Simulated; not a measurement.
# Mg15O16, r2SCAN: a self-consistent calculation at fixed positions

Program: an electronic-structure code (development build), plane waves with its own PAW datasets. The cell is a crystal's, with a point defect. It was generated, and needn't be a real material. It carries a charge of -1 e.

## Input

Lengths are in Å, energies in eV and positions fractional. Keys for the starting density, mixing and convergence are left out.

```yaml
crystal:
  lattice:
    - [-4.25098691, 4.25098691, 4.25098691]
    - [4.25098691, -4.25098691, 4.25098691]
    - [4.25098691, 4.25098691, -4.25098691]
  atoms:
    - { symbol: Mg, position: [0.0, 0.25, 0.75] }
    - { symbol: Mg, position: [0.0, 0.5, 0.5] }
    - { symbol: Mg, position: [0.0, 0.75, 0.25] }
    - { symbol: Mg, position: [0.25, 0.0, 0.75] }
    - { symbol: Mg, position: [0.25, 0.25, 0.5] }
    - { symbol: Mg, position: [0.25, 0.5, 0.25] }
    - { symbol: Mg, position: [0.25, 0.75, 0.0] }
    - { symbol: Mg, position: [0.5, 0.0, 0.5] }
    - { symbol: Mg, position: [0.5, 0.25, 0.25] }
    - { symbol: Mg, position: [0.5, 0.5, 0.0] }
    - { symbol: Mg, position: [0.5, 0.75, 0.75] }
    - { symbol: Mg, position: [0.75, 0.0, 0.25] }
    - { symbol: Mg, position: [0.75, 0.25, 0.0] }
    - { symbol: Mg, position: [0.75, 0.5, 0.75] }
    - { symbol: Mg, position: [0.75, 0.75, 0.5] }
    - { symbol: O, position: [0.5, 0.5, 0.5] }
    - { symbol: O, position: [0.5, 0.75, 0.25] }
    - { symbol: O, position: [0.5, 0.0, 0.0] }
    - { symbol: O, position: [0.5, 0.25, 0.75] }
    - { symbol: O, position: [0.75, 0.5, 0.25] }
    - { symbol: O, position: [0.734639962, 0.734639962, 0.0], spin: 0.1667 }
    - { symbol: O, position: [0.734639962, 0.0, 0.734639962], spin: 0.1667 }
    - { symbol: O, position: [0.75, 0.25, 0.5] }
    - { symbol: O, position: [0.0, 0.5, 0.0] }
    - { symbol: O, position: [0.0, 0.734639962, 0.734639962], spin: 0.1667 }
    - { symbol: O, position: [0.0, 0.0, 0.5] }
    - { symbol: O, position: [0.0, 0.265360038, 0.265360038], spin: 0.1667 }
    - { symbol: O, position: [0.25, 0.5, 0.75] }
    - { symbol: O, position: [0.25, 0.75, 0.5] }
    - { symbol: O, position: [0.265360038, 0.0, 0.265360038], spin: 0.1667 }
    - { symbol: O, position: [0.265360038, 0.265360038, 0.0], spin: 0.1667 }
kpoints:
  mp_grid: { grid: [3, 3, 3], shift: [0.5, 0.5, 0.5] }
magnetization:
  spin_polarized: true
scf:
  occupations: { method: gaussian, width: 0.0788 }
hamiltonian:
  pseudopotentials: { kind: paw }
  xc: r2scan
basis:
  ecutwfc: 500
total_charge: -1
```

## Result

- Free energy: -38030.5837 eV per cell, -1226.7930 eV per atom (its zero depends on the PAW datasets)
- Energy extrapolated to zero smearing: -38030.5578 eV per cell
- Valence electrons: 247
- k-points at the start of the run: 4
- Spin: collinear

Electrons near each atom are the smooth valence density's integral over a sphere (radii in Å: Mg 1.40, O 0.95). The spheres may overlap, only waves up to 11 Å⁻¹ are summed, and the values aren't ionic charges. The spin moments are the program's own, from other spheres that don't overlap.

| Atom | Electrons | Spin moment, μB |
|---|---|---|
| Mg 1 | 9.58 | 0.00 |
| Mg 2 | 9.88 | 0.00 |
| Mg 3 | 9.58 | 0.00 |
| Mg 4 | 9.58 | 0.00 |
| Mg 5 | 9.58 | 0.00 |
| Mg 6 | 9.58 | 0.00 |
| Mg 7 | 9.58 | 0.00 |
| Mg 8 | 9.88 | 0.00 |
| Mg 9 | 9.58 | 0.00 |
| Mg 10 | 9.88 | 0.00 |
| Mg 11 | 9.58 | 0.00 |
| Mg 12 | 9.58 | 0.00 |
| Mg 13 | 9.58 | 0.00 |
| Mg 14 | 9.58 | 0.00 |
| Mg 15 | 9.58 | 0.00 |
| O 16 | 5.81 | 0.01 |
| O 17 | 5.81 | 0.04 |
| O 18 | 5.81 | 0.01 |
| O 19 | 5.81 | 0.04 |
| O 20 | 5.81 | 0.04 |
| O 21 | 5.76 | 0.12 |
| O 22 | 5.76 | 0.12 |
| O 23 | 5.81 | 0.04 |
| O 24 | 5.81 | 0.01 |
| O 25 | 5.76 | 0.12 |
| O 26 | 5.81 | 0.01 |
| O 27 | 5.76 | 0.12 |
| O 28 | 5.81 | 0.04 |
| O 29 | 5.81 | 0.04 |
| O 30 | 5.76 | 0.12 |
| O 31 | 5.76 | 0.12 |

Long-wave Fourier components of the smooth valence density, as the integral over the cell of the density times exp(-iG·r), in electrons:

| h k l | d, Å | Re | Im |
|---|---|---|---|
| 0 0 1 | 6.012 | -11.0 | 0.00 |
| 0 1 0 | 6.012 | -11.0 | 0.00 |
| 0 1 -1 | 6.012 | -11.0 | 0.00 |
| 1 0 0 | 6.012 | -11.0 | 0.00 |
| 1 0 -1 | 6.012 | -11.0 | 0.00 |
| 1 -1 0 | 6.012 | -11.0 | 0.00 |
| 1 1 -1 | 4.251 | -7.70 | 0.00 |
| 1 -1 1 | 4.251 | -7.70 | 0.00 |
| 1 -1 -1 | 4.251 | -7.70 | 0.00 |
| 0 1 1 | 3.471 | -9.26 | 0.00 |
| 0 1 -2 | 3.471 | -9.26 | 0.00 |
| 1 0 1 | 3.471 | -9.26 | 0.00 |
| 1 0 -2 | 3.471 | -9.26 | 0.00 |
| 1 -2 0 | 3.471 | -9.26 | 0.00 |

This state isn't known to be the ground state.
